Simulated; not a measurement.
# CF6K2, a composed functional: a self-consistent calculation at fixed positions

Program: an electronic-structure code (development build), plane waves with its own PAW datasets. The cell is a known structure type with other elements put in, at an estimated volume. It was generated, and needn't be a real material.

## Input

Lengths are in Å, energies in eV and positions fractional. Keys for the starting density, mixing and convergence are left out.

```yaml
crystal:
  lattice:
    - [3.097573, 5.365151, 0.0]
    - [-3.097573, 5.365151, 0.0]
    - [0.0, 0.0, 4.842072]
  atoms:
    - { symbol: C, position: [0.0, 0.0, 0.0] }
    - { symbol: F, position: [0.16, 0.68, 0.198] }
    - { symbol: F, position: [0.16, 0.16, 0.198] }
    - { symbol: F, position: [0.68, 0.16, 0.198] }
    - { symbol: F, position: [0.84, 0.32, 0.802] }
    - { symbol: F, position: [0.32, 0.84, 0.802] }
    - { symbol: F, position: [0.84, 0.84, 0.802] }
    - { symbol: K, position: [0.3333, 0.3334, 0.692] }
    - { symbol: K, position: [0.6667, 0.6666, 0.308] }
kpoints:
  mp_grid: { grid: [2, 2, 2], shift: [0, 0, 0] }
magnetization:
  spin_polarized: false
scf:
  occupations: { method: fermi_dirac, width: 0.0346 }
hamiltonian:
  pseudopotentials: { kind: paw }
  xc:
    exchange: pbe
    correlation: pbe
    exx: { coeff: 0.2, omega: 0.322 }
basis:
  ecutwfc: 420
```

## Result

The hybrid ran on the mesh above. Its free energy and density were then corrected to a 4×4×4 mesh, by adding the change that a PBE run showed between the two meshes.

- Free energy: -8169.1556 eV per cell, -907.6840 eV per atom (its zero depends on the PAW datasets)
- Valence electrons: 64
- k-points at the start of the run: 6
- Spin: not polarised

Electrons near each atom are the smooth valence density's integral over a sphere (radii in Å: C 1.06, F 0.96, K 1.40). The spheres may overlap, only waves up to 11 Å⁻¹ are summed, and the values aren't ionic charges.

| Atom | Electrons |
|---|---|
| C 1 | 2.68 |
| F 2 | 6.54 |
| F 3 | 6.54 |
| F 4 | 6.54 |
| F 5 | 6.54 |
| F 6 | 6.54 |
| F 7 | 6.54 |
| K 8 | 7.77 |
| K 9 | 7.77 |

Long-wave Fourier components of the smooth valence density, as its integral over the cell times exp(-iG·r), in electrons:

| h k l | d, Å | Re | Im |
|---|---|---|---|
| 0 1 0 | 5.365 | 4.33 | 0.00 |
| 1 0 0 | 5.365 | 4.34 | 0.00 |
| 1 1 0 | 5.365 | 4.34 | 0.00 |
| 0 0 1 | 4.842 | 10.3 | 0.00 |
| 0 1 1 | 3.595 | 7.27 | 0.00 |
| 0 1 -1 | 3.595 | 5.92 | 0.00 |
| 1 0 1 | 3.595 | 7.27 | 0.00 |
| 1 0 -1 | 3.595 | 5.92 | 0.00 |
| 1 1 1 | 3.595 | 5.92 | 0.00 |
| 1 1 -1 | 3.595 | 7.27 | 0.00 |
| 1 2 0 | 3.098 | 1.21 | 0.00 |
| 1 -1 0 | 3.098 | 1.21 | 0.00 |
| 2 1 0 | 3.098 | 1.21 | 0.00 |
| 0 2 0 | 2.683 | -18.2 | 0.00 |

This state isn't known to be the ground state.
